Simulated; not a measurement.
# Cr2As2, r2SCAN +U: a self-consistent calculation at fixed positions

Program: an electronic-structure code (development build), plane waves with its own PAW datasets. The cell is a known structure type with other elements put in, at an estimated volume. It was generated, and needn't be a real material.

## Input

Lengths are in Å, energies in eV and positions fractional. Keys for the starting density, mixing and convergence are left out.

```yaml
crystal:
  lattice:
    - [5.26466154, 2.63233077, 2.63233077]
    - [2.63233077, 5.26466154, 2.63233077]
    - [2.63233077, 2.63233077, 5.26466154]
  atoms:
    - { symbol: Cr, position: [0.0, 0.0, 0.0], spin: 3.0 }
    - { symbol: Cr, position: [0.5, 0.5, 0.5], spin: -3.0 }
    - { symbol: As, position: [0.25, 0.25, 0.25] }
    - { symbol: As, position: [0.75, 0.75, 0.75] }
kpoints:
  mp_grid: { grid: [6, 6, 6], shift: [0.0, 0.0, 0.0] }
magnetization:
  spin_polarized: true
scf:
  occupations: { method: fermi_dirac, width: 0.0797 }
hamiltonian:
  pseudopotentials: { kind: paw }
  xc: r2scan
  hubbard:
    projectors: all-electron-ortho-atomic
    sites: [{ species: Cr, l: d, u_eff: 6.91 }]
basis:
  ecutwfc: 500
```

## Result

- Free energy: -16489.8393 eV per cell, -4122.4598 eV per atom (its zero depends on the PAW datasets)
- Energy extrapolated to zero smearing: -16489.8204 eV per cell
- Valence electrons: 58
- k-points at the start of the run: 32
- Spin: collinear
- Total spin moment of the cell: about 0.0 μB

Electrons near each atom are the smooth valence density's integral over a sphere (radii in Å: Cr 1.40, As 1.40). The spheres may overlap, only waves up to 11 Å⁻¹ are summed, and the values aren't ionic charges. The spin moments are the program's own, from other spheres that don't overlap.

| Atom | Electrons | Spin moment, μB |
|---|---|---|
| Cr 1 | 13.15 | 3.93 |
| Cr 2 | 13.15 | -3.93 |
| As 3 | 14.23 | 0.00 |
| As 4 | 14.23 | 0.00 |

Long-wave Fourier components of the smooth valence density, as the integral over the cell of the density times exp(-iG·r), in electrons:

| h k l | d, Å | Re | Im |
|---|---|---|---|
| 0 1 1 | 3.040 | -1.37 | 0.00 |
| 1 0 1 | 3.040 | -1.37 | 0.00 |
| 1 1 0 | 3.040 | -1.37 | 0.00 |
| 2 2 2 | 3.040 | -1.36 | 0.00 |
| 1 1 2 | 2.632 | 35.5 | 0.00 |
| 2 1 1 | 2.632 | 35.5 | 0.00 |
| 1 2 1 | 2.632 | 35.5 | 0.00 |
| 0 1 -1 | 1.861 | 25.6 | 0.00 |
| 1 0 -1 | 1.861 | 25.6 | 0.00 |
| 2 3 3 | 1.861 | 25.6 | 0.00 |
| 3 2 3 | 1.861 | 25.6 | 0.00 |
| 1 -1 0 | 1.861 | 25.6 | 0.00 |
| 3 3 2 | 1.861 | 25.6 | 0.00 |
| 0 0 2 | 1.587 | -0.90 | 0.00 |

This state isn't known to be the ground state.
